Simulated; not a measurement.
# Y2K2S4AlSnPt2, a composed functional: a self-consistent calculation at fixed positions

Program: an electronic-structure code (development build), plane waves with its own PAW datasets. The cell is a stack of two films. It was generated, and needn't be a real material.

## Input

Lengths are in Å, energies in eV and positions fractional. Keys for the starting density, mixing and convergence are left out.

```yaml
crystal:
  lattice:
    - [4.130438, -0.010261, -0.040202]
    - [-2.056332, -3.621633, -0.002264]
    - [-0.16745, 0.107565, 18.244029]
  atoms:
    - { symbol: "Y", position: [0.993246, 0.362778, 0.125245] }
    - { symbol: "Y", position: [0.273687, 0.992712, 0.518247] }
    - { symbol: K, position: [0.542451, 0.630836, 0.316524] }
    - { symbol: K, position: [0.936124, 0.313597, 0.692445] }
    - { symbol: S, position: [0.254362, 0.99835, 0.20491] }
    - { symbol: S, position: [0.685476, 0.726793, 0.574488] }
    - { symbol: S, position: [0.608953, 0.711825, 0.041301] }
    - { symbol: S, position: [0.960781, 0.356079, 0.42635] }
    - { symbol: Al, position: [0.524381, 0.631024, 0.897229] }
    - { symbol: Sn, position: [0.123019, 0.986262, 0.792909] }
    - { symbol: Pt, position: [0.794122, 0.27273, 0.829681] }
    - { symbol: Pt, position: [0.088463, 0.948121, 0.943695] }
kpoints:
  mp_grid: { grid: [5, 5, 1], shift: [0.0, 0.0, 0.5] }
magnetization:
  spin_polarized: false
scf:
  occupations: { method: gaussian, width: 0.083 }
  lower_state_search: "off"
hamiltonian:
  pseudopotentials: { kind: paw }
  xc:
    exchange: { pbe: { weight: 1.0, kappa: 0.625, mu: 0.1619 } }
    correlation: pbesol
basis:
  ecutwfc: 420
```

## Result

- Free energy: -45662.0571 eV per cell, -3805.1714 eV per atom (its zero depends on the PAW datasets)
- Energy extrapolated to zero smearing: -45662.0527 eV per cell
- Valence electrons: 117
- k-points at the start of the run: 13
- Spin: not polarised

Electrons near each atom are the smooth valence density's integral over a sphere (radii in Å: Y 1.40, K 1.40, S 1.32, Al 1.40, Sn 1.40, Pt 1.40). The spheres may overlap, only waves up to 11 Å⁻¹ are summed, and the values aren't ionic charges.

| Atom | Electrons |
|---|---|
| Y 1 | 8.78 |
| Y 2 | 8.93 |
| K 3 | 7.88 |
| K 4 | 8.14 |
| S 5 | 5.36 |
| S 6 | 5.52 |
| S 7 | 5.36 |
| S 8 | 5.29 |
| Al 9 | 2.61 |
| Sn 10 | 12.85 |
| Pt 11 | 17.48 |
| Pt 12 | 17.11 |

Long-wave Fourier components of the smooth valence density, as its integral over the cell times exp(-iG·r), in electrons:

| h k l | d, Å | Re | Im |
|---|---|---|---|
| 0 0 1 | 18.241 | 18.1 | 23.4 |
| 0 0 2 | 9.120 | -2.13 | 17.4 |
| 0 0 3 | 6.080 | -20.2 | 1.62 |
| 0 0 4 | 4.560 | 0.98 | -10.6 |
| 0 0 5 | 3.648 | 2.00 | 9.91 |
| 0 1 0 | 3.627 | 14.9 | -8.45 |
| 1 0 0 | 3.596 | 24.4 | -0.17 |
| 1 -1 0 | 3.582 | 0.86 | -7.36 |
| 0 1 -1 | 3.565 | -3.78 | -16.2 |
| 0 1 1 | 3.549 | 20.2 | 11.4 |
| 1 0 -1 | 3.543 | 19.8 | -16.6 |
| 1 -1 -1 | 3.521 | -5.65 | 0.49 |
| 1 0 1 | 3.513 | 8.14 | 17.2 |
| 1 -1 1 | 3.507 | 12.2 | -10.0 |

This state isn't known to be the ground state.
